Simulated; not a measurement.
# LiCl, PBE: a self-consistent calculation at fixed positions

Program: an electronic-structure code (development build), plane waves with its own PAW datasets. The cell is a known structure type with other elements put in, then strained and with its atoms displaced. It was generated, and needn't be a real material.

## Input

Lengths are in Å, energies in eV and positions fractional. Keys for the starting density, mixing and convergence are left out.

```yaml
crystal:
  lattice:
    - [-0.02824, 2.68466, 2.697979]
    - [2.65717, 0.016986, 2.652754]
    - [2.6561, 2.638365, 0.018056]
  atoms:
    - { symbol: Li, position: [0.925935, 0.982004, 0.043319] }
    - { symbol: Cl, position: [0.430801, 0.576087, 0.462929] }
kpoints:
  mp_grid: { grid: [6, 6, 6], shift: [0.5, 0.5, 0.5] }
magnetization:
  spin_polarized: false
scf:
  occupations: { method: fermi_dirac, width: 0.0231 }
  lower_state_search: "off"
hamiltonian:
  pseudopotentials: { kind: paw }
  xc: pbe
basis:
  ecutwfc: 420
```

## Result

- Free energy: -1287.7861 eV per cell, -643.8930 eV per atom (its zero depends on the PAW datasets)
- Energy extrapolated to zero smearing: -1287.7861 eV per cell
- Valence electrons: 10
- k-points at the start of the run: 108
- Spin: not polarised

Electrons near each atom are the smooth valence density's integral over a sphere (radii in Å: Li 1.40, Cl 1.28). The spheres may overlap, only waves up to 11 Å⁻¹ are summed, and the values aren't ionic charges.

| Atom | Electrons |
|---|---|
| Li 1 | 2.57 |
| Cl 2 | 6.25 |

Long-wave Fourier components of the smooth valence density, as its integral over the cell times exp(-iG·r), in electrons:

| h k l | d, Å | Re | Im |
|---|---|---|---|
| 1 0 0 | 3.122 | -1.76 | -0.75 |
| 1 1 1 | 3.078 | -1.87 | -0.13 |
| 0 1 0 | 3.052 | -1.40 | 1.92 |
| 0 0 1 | 3.050 | -1.78 | -1.37 |
| 0 1 1 | 2.671 | 4.53 | -0.98 |
| 1 1 0 | 2.666 | 4.33 | 0.82 |
| 1 0 1 | 2.652 | 3.94 | 2.11 |
| 2 1 1 | 1.903 | 1.95 | 1.67 |
| 1 0 -1 | 1.896 | 2.16 | 1.20 |
| 1 -1 0 | 1.892 | 2.04 | 1.37 |
| 1 2 1 | 1.877 | 2.34 | 0.29 |
| 1 1 2 | 1.872 | 2.40 | 0.48 |
| 0 1 -1 | 1.858 | 2.09 | -0.12 |
| 2 1 0 | 1.624 | 0.24 | 0.94 |

This state isn't known to be the ground state.
